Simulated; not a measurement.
# Mg2CdS4, a composed functional: a self-consistent calculation at fixed positions

Program: an electronic-structure code (development build), plane waves with its own PAW datasets. The cell is a known structure type with other elements put in, at an estimated volume. It was generated, and needn't be a real material.

## Input

Lengths are in Å, energies in eV and positions fractional. Keys for the starting density, mixing and convergence are left out.

```yaml
crystal:
  lattice:
    - [0.0, 5.566332, 0.0]
    - [5.566332, 0.0, 0.0]
    - [2.783166, 2.783166, -5.028267]
  atoms:
    - { symbol: Mg, position: [0.5, 0.5, 0.0] }
    - { symbol: Mg, position: [0.75, 0.25, 0.5] }
    - { symbol: Cd, position: [0.0, 0.0, 0.0] }
    - { symbol: S, position: [0.4, 0.41, 0.72] }
    - { symbol: S, position: [0.59, 0.12, 0.28] }
    - { symbol: S, position: [0.88, 0.87, 0.72] }
    - { symbol: S, position: [0.13, 0.6, 0.28] }
kpoints:
  mp_grid: { grid: [4, 4, 4], shift: [0.0, 0.0, 0.0] }
magnetization:
  spin_polarized: false
scf:
  occupations: { method: fermi_dirac }
  lower_state_search: "off"
hamiltonian:
  pseudopotentials: { kind: paw }
  xc:
    exchange: { pbe: { weight: 1.0, kappa: 1.292, mu: 0.1435 } }
    correlation: lyp
basis:
  ecutwfc: 420
```

## Result

- Free energy: -15581.1944 eV per cell, -2225.8849 eV per atom (its zero depends on the PAW datasets)
- Energy extrapolated to zero smearing: -15581.0798 eV per cell
- Valence electrons: 64
- k-points at the start of the run: 14
- Spin: not polarised

Electrons near each atom are the smooth valence density's integral over a sphere (radii in Å: Mg 1.40, Cd 1.40, S 1.32). The spheres may overlap, only waves up to 11 Å⁻¹ are summed, and the values aren't ionic charges.

| Atom | Electrons |
|---|---|
| Mg 1 | 9.44 |
| Mg 2 | 9.56 |
| Cd 3 | 18.80 |
| S 4 | 5.32 |
| S 5 | 5.32 |
| S 6 | 5.32 |
| S 7 | 5.32 |

Long-wave Fourier components of the smooth valence density, as its integral over the cell times exp(-iG·r), in electrons:

| h k l | d, Å | Re | Im |
|---|---|---|---|
| 0 0 1 | 5.028 | 13.6 | 0.00 |
| 0 1 0 | 4.870 | 7.33 | -7.98 |
| 0 1 1 | 4.870 | 7.33 | 7.98 |
| 1 0 0 | 4.870 | 7.33 | 7.98 |
| 1 0 1 | 4.870 | 7.33 | -7.98 |
| 1 1 1 | 3.936 | 15.6 | 0.00 |
| 1 -1 0 | 3.936 | 15.6 | 0.00 |
| 1 1 0 | 3.099 | 28.1 | 11.0 |
| 1 1 2 | 3.099 | 28.1 | -11.0 |
| 1 -1 1 | 3.099 | 28.1 | 11.0 |
| 1 -1 -1 | 3.099 | 28.1 | -11.0 |
| 0 1 2 | 2.872 | 6.88 | -7.16 |
| 0 1 -1 | 2.872 | 6.88 | 7.16 |
| 1 0 2 | 2.872 | 6.88 | 7.16 |

This state isn't known to be the ground state.
